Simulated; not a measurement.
# Zr2Mo4, a composed functional: a self-consistent calculation at fixed positions

Program: an electronic-structure code (development build), plane waves with its own PAW datasets. The cell matches entry 1523586 of the Crystallography Open Database, at 1.036 times its volume per atom.

## Input

Lengths are in Å, energies in eV and positions fractional. Keys for the starting density, mixing and convergence are left out.

```yaml
crystal:
  lattice:
    - [0.0, 3.83482745, 3.83482745]
    - [3.83482745, 0.0, 3.83482745]
    - [3.83482745, 3.83482745, 0.0]
  atoms:
    - { symbol: Zr, position: [0.0, 0.0, 0.0] }
    - { symbol: Zr, position: [0.25, 0.25, 0.25] }
    - { symbol: Mo, position: [0.625, 0.625, 0.625] }
    - { symbol: Mo, position: [0.125, 0.625, 0.625] }
    - { symbol: Mo, position: [0.625, 0.625, 0.125] }
    - { symbol: Mo, position: [0.625, 0.125, 0.625] }
kpoints:
  mp_grid: { grid: [4, 4, 4], shift: [0.0, 0.0, 0.0] }
magnetization:
  spin_polarized: false
scf:
  occupations: { method: fermi_dirac, width: 0.0291 }
  lower_state_search: "off"
hamiltonian:
  pseudopotentials: { kind: paw }
  xc: { exchange: r2scan, correlation: pbe }
basis:
  ecutwfc: 500
```

## Result

- Free energy: -28257.5141 eV per cell, -4709.5857 eV per atom (its zero depends on the PAW datasets)
- Energy extrapolated to zero smearing: -28257.5141 eV per cell
- Valence electrons: 80
- k-points at the start of the run: 8
- Spin: not polarised

Electrons near each atom are the smooth valence density's integral over a sphere (radii in Å: Zr 1.40, Mo 1.40). The spheres may overlap, only waves up to 11 Å⁻¹ are summed, and the values aren't ionic charges.

| Atom | Electrons |
|---|---|
| Zr 1 | 9.89 |
| Zr 2 | 9.89 |
| Mo 3 | 12.76 |
| Mo 4 | 12.76 |
| Mo 5 | 12.76 |
| Mo 6 | 12.76 |

Long-wave Fourier components of the smooth valence density, as its integral over the cell times exp(-iG·r), in electrons:

| h k l | d, Å | Re | Im |
|---|---|---|---|
| 0 0 1 | 4.428 | -6.41 | 6.41 |
| 0 1 0 | 4.428 | -6.41 | 6.41 |
| 1 0 0 | 4.428 | -6.41 | 6.41 |
| 1 1 1 | 4.428 | -6.41 | -6.41 |
| 0 1 -1 | 2.712 | 10.3 | 0.00 |
| 1 0 -1 | 2.712 | 10.3 | 0.00 |
| 1 1 2 | 2.712 | 10.3 | 0.00 |
| 1 2 1 | 2.712 | 10.3 | 0.00 |
| 1 -1 0 | 2.712 | 10.3 | 0.00 |
| 2 1 1 | 2.712 | 10.3 | 0.00 |
| 0 1 2 | 2.312 | 11.8 | 11.8 |
| 0 2 1 | 2.312 | 11.8 | 11.8 |
| 1 0 2 | 2.312 | 11.8 | 11.8 |
| 1 2 2 | 2.312 | 11.8 | -11.8 |

This state isn't known to be the ground state.
